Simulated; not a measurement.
# Li6Sb2, PBE: a self-consistent calculation at fixed positions

Program: an electronic-structure code (development build), plane waves with its own PAW datasets. The cell is disordered. It was generated, and needn't be a real material.

## Input

Lengths are in Å, energies in eV and positions fractional. Keys for the starting density, mixing and convergence are left out.

```yaml
crystal:
  lattice:
    - [5.541208, 0.940101, 0.135904]
    - [0.332308, 5.890232, 0.356344]
    - [0.194183, -0.534194, 4.956763]
  atoms:
    - { symbol: Li, position: [0.679795, 0.312028, 0.377398] }
    - { symbol: Li, position: [0.135678, 0.151251, 0.549718] }
    - { symbol: Li, position: [0.617545, 0.875458, 0.466491] }
    - { symbol: Li, position: [0.417078, 0.866376, 0.972941] }
    - { symbol: Li, position: [0.939964, 0.579917, 0.116512] }
    - { symbol: Li, position: [0.84898, 0.01647, 0.938095] }
    - { symbol: Sb, position: [0.40413, 0.337793, 0.924826] }
    - { symbol: Sb, position: [0.220655, 0.667089, 0.540223] }
kpoints:
  mp_grid: { grid: [4, 3, 4], shift: [0.0, 0.5, 0.5] }
magnetization:
  spin_polarized: false
scf:
  occupations: { method: fermi_dirac, width: 0.067 }
  lower_state_search: "off"
hamiltonian:
  pseudopotentials: { kind: paw }
  xc: pbe
basis:
  ecutwfc: 420
```

## Result

- Free energy: -14198.8204 eV per cell, -1774.8526 eV per atom (its zero depends on the PAW datasets)
- Energy extrapolated to zero smearing: -14198.8007 eV per cell
- Valence electrons: 48
- k-points at the start of the run: 24
- Spin: not polarised

Electrons near each atom are the smooth valence density's integral over a sphere (radii in Å: Li 1.40, Sb 1.40). The spheres may overlap, only waves up to 11 Å⁻¹ are summed, and the values aren't ionic charges.

| Atom | Electrons |
|---|---|
| Li 1 | 2.61 |
| Li 2 | 2.61 |
| Li 3 | 2.60 |
| Li 4 | 2.65 |
| Li 5 | 2.60 |
| Li 6 | 2.61 |
| Sb 7 | 13.14 |
| Sb 8 | 13.13 |

Long-wave Fourier components of the smooth valence density, as its integral over the cell times exp(-iG·r), in electrons:

| h k l | d, Å | Re | Im |
|---|---|---|---|
| 0 1 0 | 5.752 | -8.71 | 0.44 |
| 1 0 0 | 5.471 | -7.73 | -15.8 |
| 0 0 1 | 4.976 | -0.89 | 6.83 |
| 1 1 0 | 4.505 | 6.48 | 16.8 |
| 0 1 -1 | 3.872 | -1.76 | -12.5 |
| 1 0 1 | 3.788 | -0.56 | 1.39 |
| 0 1 1 | 3.663 | 1.81 | -13.9 |
| 1 0 -1 | 3.583 | -14.9 | 7.59 |
| 1 -1 0 | 3.581 | -2.01 | 0.72 |
| 1 1 1 | 3.343 | -12.6 | 6.21 |
| 1 1 -1 | 3.336 | -1.99 | 1.73 |
| 1 -1 1 | 3.010 | 11.7 | -2.24 |
| 0 2 0 | 2.876 | -7.45 | 1.51 |
| 1 2 0 | 2.822 | -0.11 | -6.02 |

This state isn't known to be the ground state.
